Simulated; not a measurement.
# Se4Na4K4, PBE: a self-consistent calculation at fixed positions

Program: an electronic-structure code (development build), plane waves with its own PAW datasets. The cell is a crystal's, with a point defect. It was generated, and needn't be a real material.

## Input

Lengths are in Å, energies in eV and positions fractional. Keys for the starting density, mixing and convergence are left out.

```yaml
crystal:
  lattice:
    - [8.023592, -0.021884, 0.013718]
    - [-0.013074, 4.789684, 0.007509]
    - [0.014718, 0.013486, 8.627947]
  atoms:
    - { symbol: Se, position: [0.246307, 0.275775, 0.389507] }
    - { symbol: Se, position: [0.284946, 0.726805, 0.904154] }
    - { symbol: Se, position: [0.735287, 0.22308, 0.120954] }
    - { symbol: Se, position: [0.771919, 0.778593, 0.613137] }
    - { symbol: Na, position: [0.342344, 0.254355, 0.070458] }
    - { symbol: Na, position: [0.127939, 0.734843, 0.585033] }
    - { symbol: K, position: [0.859049, 0.284504, 0.427185] }
    - { symbol: Na, position: [0.638316, 0.734913, 0.898965] }
    - { symbol: K, position: [0.472282, 0.268903, 0.680208] }
    - { symbol: Na, position: [0.007761, 0.734681, 0.205086] }
    - { symbol: K, position: [0.002655, 0.259244, 0.822873] }
    - { symbol: K, position: [0.527967, 0.708273, 0.34369] }
kpoints:
  mp_grid: { grid: [3, 4, 2], shift: [0.5, 0.5, 0.5] }
magnetization:
  spin_polarized: false
scf:
  occupations: { method: fermi_dirac }
  lower_state_search: "off"
hamiltonian:
  pseudopotentials: { kind: paw }
  xc: pbe
basis:
  ecutwfc: 420
```

## Result

- Free energy: -33984.8958 eV per cell, -2832.0746 eV per atom (its zero depends on the PAW datasets)
- Energy extrapolated to zero smearing: -33984.8958 eV per cell
- Valence electrons: 136
- k-points at the start of the run: 12
- Spin: not polarised

Electrons near each atom are the smooth valence density's integral over a sphere (radii in Å: Se 1.40, Na 1.40, K 1.40). The spheres may overlap, only waves up to 11 Å⁻¹ are summed, and the values aren't ionic charges.

| Atom | Electrons |
|---|---|
| Se 1 | 15.03 |
| Se 2 | 15.04 |
| Se 3 | 15.00 |
| Se 4 | 15.11 |
| Na 5 | 8.32 |
| Na 6 | 8.29 |
| K 7 | 7.98 |
| Na 8 | 8.32 |
| K 9 | 7.86 |
| Na 10 | 8.15 |
| K 11 | 7.84 |
| K 12 | 7.88 |

Long-wave Fourier components of the smooth valence density, as the integral over the cell of the density times exp(-iG·r), in electrons:

| h k l | d, Å | Re | Im |
|---|---|---|---|
| 0 0 1 | 8.628 | -1.77 | 0.17 |
| 1 0 0 | 8.024 | -0.81 | -0.75 |
| 1 0 1 | 5.886 | -9.67 | -4.34 |
| 1 0 -1 | 5.865 | -10.1 | -0.79 |
| 0 1 0 | 4.790 | -6.30 | 1.57 |
| 0 0 2 | 4.314 | 7.46 | 1.16 |
| 0 1 1 | 4.193 | -21.7 | -0.27 |
| 0 1 -1 | 4.182 | 25.4 | -2.77 |
| 1 -1 0 | 4.122 | 4.78 | 5.98 |
| 1 1 0 | 4.103 | -2.84 | 8.94 |
| 2 0 0 | 4.012 | -30.2 | 3.40 |
| 1 0 2 | 3.805 | 25.1 | -11.0 |
| 1 0 -2 | 3.794 | -32.1 | 0.17 |
| 1 -1 -1 | 3.721 | -16.3 | 0.72 |

This state isn't known to be the ground state.
